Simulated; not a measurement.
# O2HoBSe, PBE: a self-consistent calculation at fixed positions

Program: an electronic-structure code (development build), plane waves with its own PAW datasets. The cell is a crystal's, with a point defect. It was generated, and needn't be a real material.

## Input

Lengths are in Å, energies in eV and positions fractional. Keys for the starting density, mixing and convergence are left out.

```yaml
crystal:
  lattice:
    - [3.41681, 0.096119, 0.081947]
    - [-1.625164, 2.915927, 0.012697]
    - [0.145641, 0.110143, 6.194299]
  atoms:
    - { symbol: O, position: [0.360804, 0.698515, 0.601594] }
    - { symbol: O, position: [0.689495, 0.336456, 0.38502] }
    - { symbol: Ho, position: [0.380777, 0.656058, 0.280405] }
    - { symbol: B, position: [0.701486, 0.349039, 0.710448] }
    - { symbol: Se, position: [0.028909, 0.012522, 0.998851] }
kpoints:
  mp_grid: { grid: [6, 6, 3], shift: [0.5, 0.5, 0.5] }
magnetization:
  spin_polarized: false
scf:
  occupations: { method: fermi_dirac }
  lower_state_search: "off"
hamiltonian:
  pseudopotentials: { kind: paw }
  xc: pbe
basis:
  ecutwfc: 420
```

## Result

- Free energy: -18073.9725 eV per cell, -3614.7945 eV per atom (its zero depends on the PAW datasets)
- Energy extrapolated to zero smearing: -18073.7216 eV per cell
- Valence electrons: 52
- k-points at the start of the run: 54
- Spin: not polarised

Electrons near each atom are the smooth valence density's integral over a sphere (radii in Å: O 0.95, Ho 1.40, B 1.15, Se 1.40). The spheres may overlap, only waves up to 11 Å⁻¹ are summed, and the values aren't ionic charges.

| Atom | Electrons |
|---|---|
| O 1 | 5.57 |
| O 2 | 5.80 |
| Ho 3 | 19.93 |
| B 4 | 2.00 |
| Se 5 | 15.15 |

Long-wave Fourier components of the smooth valence density, as its integral over the cell times exp(-iG·r), in electrons:

| h k l | d, Å | Re | Im |
|---|---|---|---|
| 0 0 1 | 6.186 | 1.64 | -16.2 |
| 0 0 2 | 3.093 | -1.00 | 4.96 |
| 1 0 0 | 3.027 | -4.14 | -9.46 |
| 0 1 0 | 2.959 | -1.08 | 9.84 |
| 1 -1 0 | 2.887 | 2.93 | 11.3 |
| 1 0 1 | 2.784 | 10.5 | 7.69 |
| 0 1 1 | 2.705 | 20.5 | 4.00 |
| 1 0 -1 | 2.659 | 19.6 | -8.92 |
| 1 -1 1 | 2.639 | 22.4 | -1.62 |
| 0 1 -1 | 2.635 | 7.80 | -9.97 |
| 1 -1 -1 | 2.594 | 5.48 | -5.28 |
| 1 0 2 | 2.229 | 12.1 | 2.36 |
| 0 1 2 | 2.175 | 16.0 | -10.4 |
| 1 -1 2 | 2.135 | 10.7 | -10.1 |

This state isn't known to be the ground state.
